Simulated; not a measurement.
# Cu3ReSe4, PBE with spin-orbit coupling: a self-consistent calculation at fixed positions

Program: an electronic-structure code (development build), plane waves with its own PAW datasets. The cell is a known structure type with other elements put in, then strained and with its atoms displaced. It was generated, and needn't be a real material.

## Input

Lengths are in Å, energies in eV and positions fractional. Keys for the starting density, mixing and convergence are left out.

```yaml
crystal:
  lattice:
    - [0.056309, 5.549849, -0.043344]
    - [5.492763, 0.056309, -0.030823]
    - [2.805245, 2.846263, -5.603092]
  atoms:
    - { symbol: Cu, position: [0.51785, 0.495644, 0.970438], spin: 1, spin_axis: [0.40761, 0.41357, -0.81414] }
    - { symbol: Re, position: [0.986736, 0.952778, 0.994625], spin: 2, spin_axis: [0.40761, 0.41357, -0.81414] }
    - { symbol: Se, position: [0.608551, 0.612514, 0.289212] }
    - { symbol: Se, position: [0.378545, 0.858795, 0.728168] }
    - { symbol: Se, position: [0.106931, 0.129654, 0.267721] }
    - { symbol: Se, position: [0.922303, 0.412505, 0.715094] }
    - { symbol: Cu, position: [0.775509, 0.269259, 0.487545], spin: 1, spin_axis: [0.40761, 0.41357, -0.81414] }
    - { symbol: Cu, position: [0.245599, 0.766559, 0.494112], spin: 1, spin_axis: [0.40761, 0.41357, -0.81414] }
kpoints:
  mp_grid: { grid: [4, 4, 3], shift: [0.0, 0.0, 0.5] }
magnetization:
  noncollinear: true
  spin_orbit: true
scf:
  occupations: { method: fermi_dirac }
hamiltonian:
  pseudopotentials: { kind: paw_fr }
  xc: pbe
basis:
  ecutwfc: 420
```

## Result

- Free energy: -52647.3198 eV per cell, -6580.9150 eV per atom (its zero depends on the PAW datasets)
- Energy extrapolated to zero smearing: -52647.2412 eV per cell
- Valence electrons: 136
- k-points at the start of the run: 48
- Spin: spinor wavefunctions
- Total spin moment of the cell: about (0.0, 0.0, 0.0) μB

Electrons near each atom are the smooth valence density's integral over a sphere (radii in Å: Cu 1.40, Re 1.40, Se 1.40). The spheres may overlap, only waves up to 11 Å⁻¹ are summed, and the values aren't ionic charges. The spin moments are the program's own, under a smooth weight round each atom that overlaps its neighbours', so an atom can show some of a neighbour's spin and they needn't add up to the total.

| Atom | Electrons | Spin moment (x, y, z), μB |
|---|---|---|
| Cu 1 | 18.47 | 0.00, 0.00, 0.00 |
| Re 2 | 13.48 | 0.01, 0.01, -0.02 |
| Se 3 | 15.33 | 0.00, 0.00, 0.00 |
| Se 4 | 15.27 | 0.00, 0.00, 0.00 |
| Se 5 | 15.20 | 0.00, 0.00, 0.00 |
| Se 6 | 15.27 | 0.00, 0.00, 0.00 |
| Cu 7 | 18.83 | 0.00, 0.00, 0.00 |
| Cu 8 | 19.11 | 0.00, 0.00, 0.00 |

Long-wave Fourier components of the smooth valence density, as its integral over the cell times exp(-iG·r), in electrons:

| h k l | d, Å | Re | Im |
|---|---|---|---|
| 0 0 1 | 5.565 | -15.3 | 1.65 |
| 1 0 1 | 4.997 | -4.71 | 0.52 |
| 0 1 1 | 4.946 | -7.91 | -2.81 |
| 1 0 0 | 4.936 | 0.28 | -0.26 |
| 0 1 0 | 4.904 | -10.1 | 5.33 |
| 1 1 1 | 3.943 | -7.29 | 9.65 |
| 1 -1 0 | 3.864 | -6.09 | -1.47 |
| 1 1 2 | 3.246 | 54.4 | 50.4 |
| 1 1 0 | 3.189 | 50.3 | -46.7 |
| 1 -1 1 | 3.179 | 52.7 | -42.4 |
| 1 -1 -1 | 3.170 | 52.2 | 36.2 |
| 1 0 2 | 3.106 | -8.08 | -3.37 |
| 0 1 2 | 3.090 | -4.67 | -4.42 |
| 1 0 -1 | 3.062 | -11.4 | 2.80 |

This state isn't known to be the ground state.
